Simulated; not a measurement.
# Pt2, a composed functional: a self-consistent calculation at fixed positions

Program: an electronic-structure code (development build), plane waves with its own PAW datasets. The cell is a known structure type with other elements put in, at an estimated volume. It was generated, and needn't be a real material.

## Input

Lengths are in Å, energies in eV and positions fractional. Keys for the starting density, mixing and convergence are left out.

```yaml
crystal:
  lattice:
    - [1.450403, 2.51217, 0.0]
    - [-1.450403, 2.51217, 0.0]
    - [0.0, 0.0, 4.736659]
  atoms:
    - { symbol: Pt, position: [0.33333, 0.33334, 0.25] }
    - { symbol: Pt, position: [0.66666, 0.66667, 0.75] }
kpoints:
  mp_grid: { grid: [7, 7, 4], shift: [0.0, 0.0, 0.5] }
magnetization:
  spin_polarized: false
scf:
  occupations: { method: fermi_dirac }
  lower_state_search: "off"
hamiltonian:
  pseudopotentials: { kind: paw }
  xc: { exchange: r2scan, correlation: pbesol }
basis:
  ecutwfc: 500
```

## Result

- Free energy: -25100.4159 eV per cell, -12550.2080 eV per atom (its zero depends on the PAW datasets)
- Energy extrapolated to zero smearing: -25100.3477 eV per cell
- Valence electrons: 36
- k-points at the start of the run: 16
- Spin: not polarised

Electrons near each atom are the smooth valence density's integral over a sphere (radii in Å: Pt 1.40). The spheres may overlap, only waves up to 11 Å⁻¹ are summed, and the values aren't ionic charges.

| Atom | Electrons |
|---|---|
| Pt 1 | 16.84 |
| Pt 2 | 16.84 |

Long-wave Fourier components of the smooth valence density, as its integral over the cell times exp(-iG·r), in electrons:

| h k l | d, Å | Re | Im |
|---|---|---|---|
| 1 1 0 | 2.512 | -8.97 | 0.00 |
| 0 1 0 | 2.512 | -8.97 | 0.00 |
| 1 0 0 | 2.512 | -8.97 | 0.00 |
| 0 0 2 | 2.368 | -16.6 | 0.00 |
| 1 1 1 | 2.219 | 13.1 | 0.00 |
| 1 1 -1 | 2.219 | -13.1 | 0.00 |
| 0 1 1 | 2.219 | -13.1 | 0.00 |
| 0 1 -1 | 2.219 | 13.1 | 0.00 |
| 1 0 1 | 2.219 | -13.1 | 0.00 |
| 1 0 -1 | 2.219 | 13.1 | 0.00 |
| 0 1 2 | 1.723 | 4.78 | 0.00 |
| 0 1 -2 | 1.723 | 4.78 | 0.00 |
| 1 0 2 | 1.723 | 4.78 | 0.00 |
| 1 0 -2 | 1.723 | 4.78 | 0.00 |

This state isn't known to be the ground state.
